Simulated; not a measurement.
# Ir2O6Sr2, PBE +U: a self-consistent calculation at fixed positions

Program: an electronic-structure code (development build), plane waves with its own PAW datasets. The cell is a known structure type with other elements put in, at an estimated volume. It was generated, and needn't be a real material.

## Input

Lengths are in Å, energies in eV and positions fractional. Keys for the starting density, mixing and convergence are left out.

```yaml
crystal:
  lattice:
    - [4.02220228, 0.0, 0.0]
    - [0.0, 4.02220228, 0.0]
    - [0.0, 0.0, 8.04440455]
  atoms:
    - { symbol: Ir, position: [0.0, 0.0, 0.0], spin: 5.0 }
    - { symbol: Ir, position: [0.0, 0.0, 0.5], spin: 5.0 }
    - { symbol: O, position: [0.5, 0.0, 0.0] }
    - { symbol: O, position: [0.5, 0.0, 0.5] }
    - { symbol: O, position: [0.0, 0.5, 0.0] }
    - { symbol: O, position: [0.0, 0.5, 0.5] }
    - { symbol: O, position: [0.0, 0.0, 0.25] }
    - { symbol: O, position: [0.0, 0.0, 0.75] }
    - { symbol: Sr, position: [0.5, 0.5, 0.25] }
    - { symbol: Sr, position: [0.5, 0.5, 0.75] }
kpoints:
  mp_grid: { grid: [5, 5, 3], shift: [0.5, 0.5, 0.5] }
magnetization:
  spin_polarized: true
scf:
  occupations: { method: fermi_dirac, width: 0.0417 }
hamiltonian:
  pseudopotentials: { kind: paw }
  xc: pbe
  hubbard:
    projectors: all-electron-ortho-atomic
    sites: [{ species: Ir, l: d, u_eff: 2.11 }]
basis:
  ecutwfc: 420
```

## Result

- Free energy: -34360.4708 eV per cell, -3436.0471 eV per atom (its zero depends on the PAW datasets)
- Energy extrapolated to zero smearing: -34360.4510 eV per cell
- Valence electrons: 90
- k-points at the start of the run: 12
- Spin: collinear
- Total spin moment of the cell: about 1.8 μB

Electrons near each atom are the smooth valence density's integral over a sphere (radii in Å: Ir 1.40, O 0.95, Sr 1.40). The spheres may overlap, only waves up to 11 Å⁻¹ are summed, and the values aren't ionic charges. The spin moments are the program's own, from other spheres that don't overlap.

| Atom | Electrons | Spin moment, μB |
|---|---|---|
| Ir 1 | 16.37 | 0.38 |
| Ir 2 | 16.37 | 0.38 |
| O 3 | 5.70 | 0.11 |
| O 4 | 5.70 | 0.11 |
| O 5 | 5.70 | 0.11 |
| O 6 | 5.70 | 0.11 |
| O 7 | 5.71 | 0.10 |
| O 8 | 5.71 | 0.10 |
| Sr 9 | 8.00 | 0.01 |
| Sr 10 | 8.00 | 0.01 |

Long-wave Fourier components of the smooth valence density, as the integral over the cell of the density times exp(-iG·r), in electrons:

| h k l | d, Å | Re | Im |
|---|---|---|---|
| 0 1 0 | 4.022 | 22.3 | 0.00 |
| 1 0 0 | 4.022 | 22.3 | 0.00 |
| 0 0 2 | 4.022 | 22.3 | 0.00 |
| 1 1 0 | 2.844 | 18.5 | 0.00 |
| 1 -1 0 | 2.844 | 18.5 | 0.00 |
| 0 1 2 | 2.844 | 18.5 | 0.00 |
| 0 1 -2 | 2.844 | 18.5 | 0.00 |
| 1 0 2 | 2.844 | 18.5 | 0.00 |
| 1 0 -2 | 2.844 | 18.5 | 0.00 |
| 1 1 2 | 2.322 | -13.5 | 0.00 |
| 1 1 -2 | 2.322 | -13.5 | 0.00 |
| 1 -1 2 | 2.322 | -13.5 | 0.00 |
| 1 -1 -2 | 2.322 | -13.5 | 0.00 |
| 0 2 0 | 2.011 | 34.2 | 0.00 |

This state isn't known to be the ground state.
